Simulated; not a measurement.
# IrO3Cs, r2SCAN: a self-consistent calculation at fixed positions

Program: an electronic-structure code (development build), plane waves with its own PAW datasets. The cell is a known structure type with other elements put in, at an estimated volume. It was generated, and needn't be a real material.

## Input

Lengths are in Å, energies in eV and positions fractional. Keys for the starting density, mixing and convergence are left out.

```yaml
crystal:
  lattice:
    - [3.94497128, 0.0, 0.0]
    - [0.0, 3.94497128, 0.0]
    - [0.0, 0.0, 3.94497128]
  atoms:
    - { symbol: Ir, position: [0.0, 0.0, 0.0], spin: 4.0 }
    - { symbol: O, position: [0.5, 0.0, 0.0] }
    - { symbol: O, position: [0.0, 0.5, 0.0] }
    - { symbol: O, position: [0.0, 0.0, 0.5] }
    - { symbol: Cs, position: [0.5, 0.5, 0.5] }
kpoints:
  mp_grid: { grid: [5, 5, 5], shift: [0.5, 0.5, 0.5] }
magnetization:
  spin_polarized: true
scf:
  occupations: { method: fermi_dirac }
hamiltonian:
  pseudopotentials: { kind: paw }
  xc: r2scan
basis:
  ecutwfc: 500
```

## Result

- Free energy: -19336.3508 eV per cell, -3867.2702 eV per atom (its zero depends on the PAW datasets)
- Energy extrapolated to zero smearing: -19336.2998 eV per cell
- Valence electrons: 44
- k-points at the start of the run: 10
- Spin: collinear
- Total spin moment of the cell: about 0.5 μB

Electrons near each atom are the smooth valence density's integral over a sphere (radii in Å: Ir 1.40, O 0.95, Cs 1.40). The spheres may overlap, only waves up to 11 Å⁻¹ are summed, and the values aren't ionic charges. The spin moments are the program's own, from other spheres that don't overlap.

| Atom | Electrons | Spin moment, μB |
|---|---|---|
| Ir 1 | 16.49 | 0.18 |
| O 2 | 5.75 | 0.08 |
| O 3 | 5.75 | 0.08 |
| O 4 | 5.75 | 0.08 |
| Cs 5 | 6.89 | 0.01 |

Long-wave Fourier components of the smooth valence density, as its integral over the cell times exp(-iG·r), in electrons:

| h k l | d, Å | Re | Im |
|---|---|---|---|
| 0 0 1 | 3.945 | 12.3 | 0.00 |
| 0 1 0 | 3.945 | 12.3 | 0.00 |
| 1 0 0 | 3.945 | 12.3 | 0.00 |
| 0 1 1 | 2.789 | 7.28 | 0.00 |
| 0 1 -1 | 2.789 | 7.28 | 0.00 |
| 1 0 1 | 2.789 | 7.28 | 0.00 |
| 1 0 -1 | 2.789 | 7.28 | 0.00 |
| 1 1 0 | 2.789 | 7.28 | 0.00 |
| 1 -1 0 | 2.789 | 7.28 | 0.00 |
| 1 1 1 | 2.278 | -4.86 | 0.00 |
| 1 1 -1 | 2.278 | -4.86 | 0.00 |
| 1 -1 1 | 2.278 | -4.86 | 0.00 |
| 1 -1 -1 | 2.278 | -4.86 | 0.00 |
| 0 0 2 | 1.972 | 14.9 | 0.00 |

This state isn't known to be the ground state.
